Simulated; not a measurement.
# BaTe, a composed functional: a self-consistent calculation at fixed positions

Program: an electronic-structure code (development build), plane waves with its own PAW datasets. The cell matches entry 9008602 of the Crystallography Open Database, at 1.032 times its volume per atom.

## Input

Lengths are in Å, energies in eV and positions fractional. Keys for the starting density, mixing and convergence are left out.

```yaml
crystal:
  lattice:
    - [0.0, 3.529313, 3.529313]
    - [3.529313, 0.0, 3.529313]
    - [3.529313, 3.529313, 0.0]
  atoms:
    - { symbol: Ba, position: [0.0, 0.0, 0.0] }
    - { symbol: Te, position: [0.5, 0.5, 0.5] }
kpoints:
  mp_grid: { grid: [3, 3, 3], shift: [0, 0, 0] }
magnetization:
  spin_polarized: false
scf:
  occupations: { method: fermi_dirac }
hamiltonian:
  pseudopotentials: { kind: paw }
  xc:
    exchange: pbe
    correlation: pbe
    exx: { coeff: 0.43, omega: 0.239 }
basis:
  ecutwfc: 420
```

## Result

The hybrid ran on the mesh above. Its free energy and density were then corrected to a 5×5×5 mesh, by adding the change that a PBE run showed between the two meshes.

- Free energy: -12949.6837 eV per cell, -6474.8419 eV per atom (its zero depends on the PAW datasets)
- Valence electrons: 26
- k-points at the start of the run: 4
- Spin: not polarised

Electrons near each atom are the smooth valence density's integral over a sphere (radii in Å: Ba 1.40, Te 1.40). The spheres may overlap, only waves up to 11 Å⁻¹ are summed, and the values aren't ionic charges.

| Atom | Electrons |
|---|---|
| Ba 1 | 7.31 |
| Te 2 | 14.22 |

Long-wave Fourier components of the smooth valence density, as its integral over the cell times exp(-iG·r), in electrons:

| h k l | d, Å | Re | Im |
|---|---|---|---|
| 0 0 1 | 4.075 | -6.61 | 0.00 |
| 0 1 0 | 4.075 | -6.61 | 0.00 |
| 1 0 0 | 4.075 | -6.61 | 0.00 |
| 1 1 1 | 4.075 | -6.61 | 0.00 |
| 0 1 1 | 3.529 | 15.2 | 0.00 |
| 1 0 1 | 3.529 | 15.2 | 0.00 |
| 1 1 0 | 3.529 | 15.2 | 0.00 |
| 0 1 -1 | 2.496 | 10.0 | 0.00 |
| 1 0 -1 | 2.496 | 10.0 | 0.00 |
| 1 1 2 | 2.496 | 10.0 | 0.00 |
| 1 2 1 | 2.496 | 10.0 | 0.00 |
| 1 -1 0 | 2.496 | 10.0 | 0.00 |
| 2 1 1 | 2.496 | 10.0 | 0.00 |
| 0 1 2 | 2.128 | -5.04 | 0.00 |

This state isn't known to be the ground state.
